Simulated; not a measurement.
# KGdS2, PBE0: a self-consistent calculation at fixed positions

Program: an electronic-structure code (development build), plane waves with its own PAW datasets. The cell is strained, with displaced atoms. It was generated, and needn't be a real material.

## Input

Lengths are in Å, energies in eV and positions fractional. Keys for the starting density, mixing and convergence are left out.

```yaml
crystal:
  lattice:
    - [1.899616, 3.425594, 0.024828]
    - [-1.937523, 3.44748, -0.01423]
    - [0.082624, -2.28006, 7.393739]
  atoms:
    - { symbol: K, position: [0.966054, 0.026074, 0.026521] }
    - { symbol: Gd, position: [0.523138, 0.490858, 0.48515], spin: 7.0 }
    - { symbol: S, position: [0.209492, 0.143517, 0.728726] }
    - { symbol: S, position: [0.804425, 0.757765, 0.273073] }
kpoints:
  mp_grid: { grid: [3, 3, 1], shift: [0, 0, 0] }
magnetization:
  spin_polarized: true
scf:
  occupations: { method: fermi_dirac }
hamiltonian:
  pseudopotentials: { kind: paw }
  xc: pbe0
basis:
  ecutwfc: 420
```

## Result

The hybrid ran on the mesh above. Its free energy and density were then corrected to a 5×5×3 mesh, by adding the change that a PBE run showed between the two meshes.

- Free energy: -12684.8674 eV per cell, -3171.2169 eV per atom (its zero depends on the PAW datasets)
- Valence electrons: 39
- k-points at the start of the run: 5
- Spin: collinear
- Total spin moment of the cell: about 7.0 μB

Electrons near each atom are the smooth valence density's integral over a sphere (radii in Å: K 1.40, Gd 1.40, S 1.32). The spheres may overlap, only waves up to 11 Å⁻¹ are summed, and the values aren't ionic charges. The spin moments are the program's own, from other spheres that don't overlap.

| Atom | Electrons | Spin moment, μB |
|---|---|---|
| K 1 | 7.94 | 0.00 |
| Gd 2 | 15.65 | 6.97 |
| S 3 | 5.39 | -0.04 |
| S 4 | 5.50 | -0.03 |

Long-wave Fourier components of the smooth valence density, as its integral over the cell times exp(-iG·r), in electrons:

| h k l | d, Å | Re | Im |
|---|---|---|---|
| 0 0 1 | 7.396 | -9.58 | -2.73 |
| 0 0 2 | 3.698 | 10.4 | 0.38 |
| 1 1 -1 | 3.394 | -8.92 | 2.37 |
| 0 1 0 | 3.320 | -3.57 | -0.81 |
| 1 0 0 | 3.306 | -3.78 | 2.73 |
| 1 1 0 | 3.285 | 11.8 | -2.02 |
| 0 1 -1 | 3.235 | 10.7 | -2.25 |
| 1 0 -1 | 3.177 | 9.64 | -0.35 |
| 1 1 -2 | 2.917 | 19.0 | 0.40 |
| 1 0 1 | 2.881 | 19.4 | -0.53 |
| 0 1 1 | 2.858 | 18.5 | 1.21 |
| 1 1 1 | 2.721 | -1.87 | 0.28 |
| 0 1 -2 | 2.702 | -5.12 | 1.90 |
| 1 0 -2 | 2.642 | -4.92 | 5.32 |

This state isn't known to be the ground state.
